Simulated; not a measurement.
# Er2Se2, PBE: a self-consistent calculation at fixed positions

Program: an electronic-structure code (development build), plane waves with its own PAW datasets. The cell is a known structure type with other elements put in, at an estimated volume. It was generated, and needn't be a real material.

## Input

Lengths are in Å, energies in eV and positions fractional. Keys for the starting density, mixing and convergence are left out.

```yaml
crystal:
  lattice:
    - [0.0, 2.73326081, 2.73326081]
    - [5.46652162, 0.0, 5.46652162]
    - [2.73326081, 2.73326081, 0.0]
  atoms:
    - { symbol: Er, position: [0.5, 0.25, 0.5], spin: 3.0 }
    - { symbol: Er, position: [0.5, 0.75, 0.5], spin: -3.0 }
    - { symbol: Se, position: [0.0, 0.0, 0.0], spin: 0.0 }
    - { symbol: Se, position: [0.0, 0.5, 0.0], spin: 0.0 }
kpoints:
  mp_grid: { grid: [6, 3, 6], shift: [0.0, 0.5, 0.0] }
magnetization:
  spin_polarized: true
scf:
  occupations: { method: fermi_dirac }
hamiltonian:
  pseudopotentials: { kind: paw }
  xc: pbe
basis:
  ecutwfc: 420
```

## Result

- Free energy: -35119.6045 eV per cell, -8779.9011 eV per atom (its zero depends on the PAW datasets)
- Energy extrapolated to zero smearing: -35119.4726 eV per cell
- Valence electrons: 76
- k-points at the start of the run: 16
- Spin: collinear
- Total spin moment of the cell: about 0.0 μB

Electrons near each atom are the smooth valence density's integral over a sphere (radii in Å: Er 1.40, Se 1.40). The spheres may overlap, only waves up to 11 Å⁻¹ are summed, and the values aren't ionic charges. The spin moments are the program's own, from other spheres that don't overlap.

| Atom | Electrons | Spin moment, μB |
|---|---|---|
| Er 1 | 20.20 | 2.42 |
| Er 2 | 20.20 | -2.42 |
| Se 3 | 15.44 | 0.00 |
| Se 4 | 15.44 | 0.00 |

Long-wave Fourier components of the smooth valence density, as its integral over the cell times exp(-iG·r), in electrons:

| h k l | d, Å | Re | Im |
|---|---|---|---|
| 0 0 1 | 3.156 | -7.43 | 0.00 |
| 0 2 0 | 3.156 | -7.42 | 0.00 |
| 1 0 0 | 3.156 | -7.43 | 0.00 |
| 1 2 1 | 3.156 | -7.43 | 0.00 |
| 0 2 1 | 2.733 | 47.8 | 0.00 |
| 1 0 1 | 2.733 | 47.8 | 0.00 |
| 1 2 0 | 2.733 | 47.8 | 0.00 |
| 0 2 -1 | 1.933 | 34.6 | 0.00 |
| 1 0 -1 | 1.933 | 34.6 | 0.00 |
| 1 2 2 | 1.933 | 34.6 | 0.00 |
| 1 4 1 | 1.933 | 34.6 | 0.00 |
| 1 -2 0 | 1.933 | 34.6 | 0.00 |
| 2 2 1 | 1.933 | 34.6 | 0.00 |
| 0 2 2 | 1.648 | -3.21 | 0.00 |

This state isn't known to be the ground state. An open f shell has many self-consistent states, and a run often ends in a higher one.
